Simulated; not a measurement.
# Al2HgS4, HSE06: a self-consistent calculation at fixed positions

Program: an electronic-structure code (development build), plane waves with its own PAW datasets. The cell is a known structure type with other elements put in, then strained and with its atoms displaced. It was generated, and needn't be a real material.

## Input

Lengths are in Å, energies in eV and positions fractional. Keys for the starting density, mixing and convergence are left out.

```yaml
crystal:
  lattice:
    - [0.00574, 5.585833, -0.042046]
    - [5.540883, 0.00574, -0.01691]
    - [2.78922, 2.835343, -5.263695]
  atoms:
    - { symbol: Al, position: [0.753156, 0.250146, 0.471692] }
    - { symbol: Hg, position: [0.998528, 0.997147, 0.006376] }
    - { symbol: S, position: [0.388769, 0.388264, 0.752662] }
    - { symbol: S, position: [0.594155, 0.102928, 0.29972] }
    - { symbol: S, position: [0.856958, 0.872105, 0.73023] }
    - { symbol: S, position: [0.113296, 0.595419, 0.278725] }
    - { symbol: Al, position: [0.501745, 0.479726, 0.999574] }
kpoints:
  mp_grid: { grid: [2, 3, 2], shift: [0, 0, 0] }
magnetization:
  spin_polarized: false
scf:
  occupations: { method: fermi_dirac }
hamiltonian:
  pseudopotentials: { kind: paw }
  xc: hse06
basis:
  ecutwfc: 420
```

## Result

The hybrid ran on the mesh above. Its free energy and density were then corrected to a 4×4×4 mesh, by adding the change that a PBE run showed between the two meshes.

- Free energy: -18508.5409 eV per cell, -2644.0773 eV per atom (its zero depends on the PAW datasets)
- Valence electrons: 50
- k-points at the start of the run: 8
- Spin: not polarised

Electrons near each atom are the smooth valence density's integral over a sphere (radii in Å: Al 1.40, Hg 1.40, S 1.32). The spheres may overlap, only waves up to 11 Å⁻¹ are summed, and the values aren't ionic charges.

| Atom | Electrons |
|---|---|
| Al 1 | 2.48 |
| Hg 2 | 18.64 |
| S 3 | 5.45 |
| S 4 | 5.48 |
| S 5 | 5.39 |
| S 6 | 5.42 |
| Al 7 | 2.17 |

Long-wave Fourier components of the smooth valence density, as its integral over the cell times exp(-iG·r), in electrons:

| h k l | d, Å | Re | Im |
|---|---|---|---|
| 0 0 1 | 5.234 | 14.0 | -0.62 |
| 1 0 1 | 4.959 | 14.2 | -3.17 |
| 0 1 1 | 4.909 | 13.4 | 0.71 |
| 1 0 0 | 4.897 | 14.0 | 1.79 |
| 0 1 0 | 4.885 | 14.5 | -1.13 |
| 1 1 1 | 3.938 | 15.0 | -0.12 |
| 1 -1 0 | 3.930 | 14.8 | 0.35 |
| 1 1 2 | 3.169 | 13.4 | -11.7 |
| 1 -1 1 | 3.152 | 15.0 | 10.7 |
| 1 -1 -1 | 3.133 | 15.2 | -11.0 |
| 1 1 0 | 3.124 | 12.4 | 11.5 |
| 1 0 2 | 2.979 | 12.5 | -1.62 |
| 0 1 2 | 2.961 | 13.7 | -1.38 |
| 0 1 -1 | 2.945 | 11.8 | 0.97 |

This state isn't known to be the ground state.
